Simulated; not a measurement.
# BaCu5, PBE: a self-consistent calculation at fixed positions

Program: an electronic-structure code (development build), plane waves with its own PAW datasets. The cell is a known structure type with other elements put in, then strained and with its atoms displaced. It was generated, and needn't be a real material.

## Input

Lengths are in Å, energies in eV and positions fractional. Keys for the starting density, mixing and convergence are left out.

```yaml
crystal:
  lattice:
    - [0.056167, 3.385322, 3.403058]
    - [3.417758, 0.045958, 3.413267]
    - [3.447404, 3.425177, 0.016312]
  atoms:
    - { symbol: Ba, position: [0.998485, 0.011327, 0.989941] }
    - { symbol: Cu, position: [0.622163, 0.623128, 0.635852] }
    - { symbol: Cu, position: [0.122178, 0.632312, 0.616757] }
    - { symbol: Cu, position: [0.628306, 0.633329, 0.12208] }
    - { symbol: Cu, position: [0.618474, 0.124246, 0.630463] }
    - { symbol: Cu, position: [0.245287, 0.243003, 0.244291] }
kpoints:
  mp_grid: { grid: [5, 5, 5], shift: [0.5, 0.5, 0.5] }
magnetization:
  spin_polarized: false
scf:
  occupations: { method: fermi_dirac }
  lower_state_search: "off"
hamiltonian:
  pseudopotentials: { kind: paw }
  xc: pbe
basis:
  ecutwfc: 420
```

## Result

- Free energy: -39072.5843 eV per cell, -6512.0974 eV per atom (its zero depends on the PAW datasets)
- Energy extrapolated to zero smearing: -39072.5390 eV per cell
- Valence electrons: 105
- k-points at the start of the run: 63
- Spin: not polarised

Electrons near each atom are the smooth valence density's integral over a sphere (radii in Å: Ba 1.40, Cu 1.40). The spheres may overlap, only waves up to 11 Å⁻¹ are summed, and the values aren't ionic charges.

| Atom | Electrons |
|---|---|
| Ba 1 | 7.82 |
| Cu 2 | 19.03 |
| Cu 3 | 19.06 |
| Cu 4 | 19.05 |
| Cu 5 | 19.06 |
| Cu 6 | 18.62 |

Long-wave Fourier components of the smooth valence density, as its integral over the cell times exp(-iG·r), in electrons:

| h k l | d, Å | Re | Im |
|---|---|---|---|
| 1 1 1 | 3.966 | -19.1 | -6.98 |
| 0 0 1 | 3.941 | -16.2 | 7.76 |
| 0 1 0 | 3.895 | -15.8 | 7.32 |
| 1 0 0 | 3.880 | -17.3 | 6.46 |
| 0 1 1 | 3.404 | -10.9 | -1.25 |
| 1 1 0 | 3.400 | -12.0 | -1.36 |
| 1 0 1 | 3.381 | -12.8 | -0.71 |
| 1 1 2 | 2.430 | 15.0 | 4.56 |
| 1 2 1 | 2.415 | 14.8 | 0.31 |
| 2 1 1 | 2.400 | 14.8 | 1.26 |
| 1 0 -1 | 2.396 | 14.8 | 2.84 |
| 0 1 -1 | 2.396 | 14.8 | 0.03 |
| 1 -1 0 | 2.369 | 14.8 | -0.83 |
| 1 2 2 | 2.070 | 17.8 | -29.7 |

This state isn't known to be the ground state.
